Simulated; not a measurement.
# Na6Ge2S8, r2SCAN: a self-consistent calculation at fixed positions

Program: an electronic-structure code (development build), plane waves with its own PAW datasets. The cell is a known structure type with other elements put in, at an estimated volume. It was generated, and needn't be a real material.

## Input

Lengths are in Å, energies in eV and positions fractional. Keys for the starting density, mixing and convergence are left out.

```yaml
crystal:
  lattice:
    - [7.003499, 0.0, 0.0]
    - [0.0, 7.003499, 0.0]
    - [0.0, 0.0, 7.128801]
  atoms:
    - { symbol: Na, position: [0.0, 0.5, 0.4281] }
    - { symbol: Na, position: [0.5, 0.0, 0.5719] }
    - { symbol: Na, position: [0.5, 0.0, 0.0719] }
    - { symbol: Na, position: [0.0, 0.5, 0.9281] }
    - { symbol: Na, position: [0.0, 0.0, 0.0] }
    - { symbol: Na, position: [0.5, 0.5, 0.5] }
    - { symbol: Ge, position: [0.0, 0.0, 0.5] }
    - { symbol: Ge, position: [0.5, 0.5, 0.0] }
    - { symbol: S, position: [0.31409, 0.34547, 0.16605] }
    - { symbol: S, position: [0.34547, 0.68591, 0.83395] }
    - { symbol: S, position: [0.68591, 0.65453, 0.16605] }
    - { symbol: S, position: [0.65453, 0.31409, 0.83395] }
    - { symbol: S, position: [0.81409, 0.15453, 0.33395] }
    - { symbol: S, position: [0.84547, 0.81409, 0.66605] }
    - { symbol: S, position: [0.18591, 0.84547, 0.33395] }
    - { symbol: S, position: [0.15453, 0.18591, 0.66605] }
kpoints:
  mp_grid: { grid: [3, 3, 3], shift: [0.0, 0.0, 0.5] }
magnetization:
  spin_polarized: false
scf:
  occupations: { method: gaussian, width: 0.1898 }
  lower_state_search: "off"
hamiltonian:
  pseudopotentials: { kind: paw }
  xc: r2scan
basis:
  ecutwfc: 500
```

## Result

- Free energy: -24796.7487 eV per cell, -1549.7968 eV per atom (its zero depends on the PAW datasets)
- Energy extrapolated to zero smearing: -24796.6400 eV per cell
- Valence electrons: 130
- k-points at the start of the run: 6
- Spin: not polarised

Electrons near each atom are the smooth valence density's integral over a sphere (radii in Å: Na 1.40, Ge 1.40, S 1.32). The spheres may overlap, only waves up to 11 Å⁻¹ are summed, and the values aren't ionic charges.

| Atom | Electrons |
|---|---|
| Na 1 | 8.23 |
| Na 2 | 8.23 |
| Na 3 | 8.23 |
| Na 4 | 8.23 |
| Na 5 | 8.20 |
| Na 6 | 8.20 |
| Ge 7 | 14.21 |
| Ge 8 | 14.21 |
| S 9 | 5.47 |
| S 10 | 5.47 |
| S 11 | 5.47 |
| S 12 | 5.47 |
| S 13 | 5.47 |
| S 14 | 5.47 |
| S 15 | 5.47 |
| S 16 | 5.47 |

Long-wave Fourier components of the smooth valence density, as its integral over the cell times exp(-iG·r), in electrons:

| h k l | d, Å | Re | Im |
|---|---|---|---|
| 0 1 1 | 4.996 | -16.9 | 0.00 |
| 0 1 -1 | 4.996 | -16.9 | 0.00 |
| 1 0 1 | 4.996 | -16.9 | 0.00 |
| 1 0 -1 | 4.996 | -16.9 | 0.00 |
| 1 1 0 | 4.952 | 16.1 | 0.00 |
| 1 -1 0 | 4.952 | 16.1 | 0.00 |
| 0 0 2 | 3.564 | 39.0 | 0.00 |
| 0 2 0 | 3.502 | 48.8 | 0.00 |
| 2 0 0 | 3.502 | 48.8 | 0.00 |
| 0 1 2 | 3.177 | 0.00 | -19.6 |
| 0 1 -2 | 3.177 | 0.00 | 19.6 |
| 1 0 2 | 3.177 | 0.00 | 19.6 |
| 1 0 -2 | 3.177 | 0.00 | -19.6 |
| 0 2 1 | 3.143 | 0.00 | -3.30 |

This state isn't known to be the ground state.
